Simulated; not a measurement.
# RbF6P, Hartree-Fock: a self-consistent calculation at fixed positions

Program: an electronic-structure code (development build), plane waves with its own PAW datasets. The cell is a known structure type with other elements put in, at an estimated volume. It was generated, and needn't be a real material.

## Input

Lengths are in Å, energies in eV and positions fractional. Keys for the starting density, mixing and convergence are left out.

```yaml
crystal:
  lattice:
    - [0.0, 4.130877, 4.130877]
    - [4.130877, 0.0, 4.130877]
    - [4.130877, 4.130877, 0.0]
  atoms:
    - { symbol: Rb, position: [0.5, 0.5, 0.5] }
    - { symbol: F, position: [0.7971, 0.2029, 0.2029] }
    - { symbol: F, position: [0.2029, 0.7971, 0.2029] }
    - { symbol: F, position: [0.2029, 0.7971, 0.7971] }
    - { symbol: F, position: [0.7971, 0.2029, 0.7971] }
    - { symbol: F, position: [0.2029, 0.2029, 0.7971] }
    - { symbol: F, position: [0.7971, 0.7971, 0.2029] }
    - { symbol: P, position: [0.0, 0.0, 0.0] }
kpoints:
  mp_grid: { grid: [2, 2, 2], shift: [0, 0, 0] }
magnetization:
  spin_polarized: false
scf:
  occupations: { method: fermi_dirac }
hamiltonian:
  pseudopotentials: { kind: paw }
  xc: hf
basis:
  ecutwfc: 420
```

## Result

The hybrid ran on the mesh above. Its free energy and density were then corrected to a 4×4×4 mesh, by adding the change that a PBE run showed between the two meshes.

- Free energy: -8772.5126 eV per cell, -1096.5641 eV per atom (its zero depends on the PAW datasets)
- Valence electrons: 56
- k-points at the start of the run: 3
- Spin: not polarised

Electrons near each atom are the smooth valence density's integral over a sphere (radii in Å: Rb 1.40, F 0.96, P 1.39). The spheres may overlap, only waves up to 11 Å⁻¹ are summed, and the values aren't ionic charges.

| Atom | Electrons |
|---|---|
| Rb 1 | 7.58 |
| F 2 | 6.89 |
| F 3 | 6.89 |
| F 4 | 6.89 |
| F 5 | 6.89 |
| F 6 | 6.89 |
| F 7 | 6.89 |
| P 8 | 8.95 |

Long-wave Fourier components of the smooth valence density, as its integral over the cell times exp(-iG·r), in electrons:

| h k l | d, Å | Re | Im |
|---|---|---|---|
| 0 1 0 | 4.770 | 7.59 | 0.00 |
| 1 0 0 | 4.770 | 7.59 | 0.00 |
| 1 1 1 | 4.770 | 7.59 | 0.00 |
| 0 0 1 | 4.770 | 7.59 | 0.00 |
| 0 1 1 | 4.131 | 22.6 | 0.00 |
| 1 0 1 | 4.131 | 22.6 | 0.00 |
| 1 1 0 | 4.131 | 22.6 | 0.00 |
| 1 2 1 | 2.921 | -1.98 | 0.00 |
| 1 -1 0 | 2.921 | -1.98 | 0.00 |
| 2 1 1 | 2.921 | -1.98 | 0.00 |
| 0 1 -1 | 2.921 | -1.98 | 0.00 |
| 1 0 -1 | 2.921 | -1.98 | 0.00 |
| 1 1 2 | 2.921 | -1.98 | 0.00 |
| 0 2 1 | 2.491 | -4.34 | 0.00 |

This state isn't known to be the ground state.
